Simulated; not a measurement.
# Si4Hf4, LDA: a self-consistent calculation at fixed positions

Program: an electronic-structure code (development build), plane waves with its own PAW datasets. The cell is strained, with displaced atoms. It was generated, and needn't be a real material.

## Input

Lengths are in Å, energies in eV and positions fractional. Keys for the starting density, mixing and convergence are left out.

```yaml
crystal:
  lattice:
    - [7.05087, 0.009835, 0.096619]
    - [0.005385, 3.897829, 0.01668]
    - [0.073253, 0.023096, 5.313565]
  atoms:
    - { symbol: Si, position: [0.032583, 0.24374, 0.616486] }
    - { symbol: Si, position: [0.445705, 0.748042, 0.129202] }
    - { symbol: Si, position: [0.550263, 0.258463, 0.865975] }
    - { symbol: Si, position: [0.947034, 0.754494, 0.379032] }
    - { symbol: Hf, position: [0.179457, 0.255126, 0.105854] }
    - { symbol: Hf, position: [0.321632, 0.738155, 0.631194] }
    - { symbol: Hf, position: [0.674881, 0.256706, 0.383372] }
    - { symbol: Hf, position: [0.81855, 0.745257, 0.883829] }
kpoints:
  mp_grid: { grid: [3, 5, 4], shift: [0.0, 0.5, 0.5] }
magnetization:
  spin_polarized: false
scf:
  occupations: { method: cold, width: 0.015 }
  lower_state_search: "off"
hamiltonian:
  pseudopotentials: { kind: paw }
  xc: lda
basis:
  ecutwfc: 420
```

## Result

- Free energy: -64348.0495 eV per cell, -8043.5062 eV per atom (its zero depends on the PAW datasets)
- Energy extrapolated to zero smearing: -64348.0494 eV per cell
- Valence electrons: 120
- k-points at the start of the run: 30
- Spin: not polarised

Electrons near each atom are the smooth valence density's integral over a sphere (radii in Å: Si 1.40, Hf 1.40). The spheres may overlap, only waves up to 11 Å⁻¹ are summed, and the values aren't ionic charges.

| Atom | Electrons |
|---|---|
| Si 1 | 3.67 |
| Si 2 | 3.65 |
| Si 3 | 3.68 |
| Si 4 | 3.67 |
| Hf 5 | 24.01 |
| Hf 6 | 23.99 |
| Hf 7 | 24.03 |
| Hf 8 | 24.04 |

Long-wave Fourier components of the smooth valence density, as its integral over the cell times exp(-iG·r), in electrons:

| h k l | d, Å | Re | Im |
|---|---|---|---|
| 1 0 0 | 7.049 | -0.94 | 0.22 |
| 0 0 1 | 5.312 | 2.16 | 2.59 |
| 1 0 1 | 4.299 | 22.7 | -2.10 |
| 1 0 -1 | 4.187 | 19.3 | -1.91 |
| 0 1 0 | 3.898 | -3.62 | -0.04 |
| 2 0 0 | 3.524 | -42.5 | -0.38 |
| 1 1 0 | 3.415 | 0.42 | 0.72 |
| 1 -1 0 | 3.407 | 0.96 | 0.44 |
| 0 1 1 | 3.155 | -44.1 | 0.00 |
| 0 1 -1 | 3.130 | 44.9 | 1.01 |
| 2 0 1 | 2.975 | -36.8 | -1.40 |
| 2 0 -1 | 2.900 | 31.6 | 2.04 |
| 1 1 1 | 2.900 | -44.6 | -0.85 |
| 1 -1 1 | 2.876 | 41.2 | 0.79 |

This state isn't known to be the ground state.
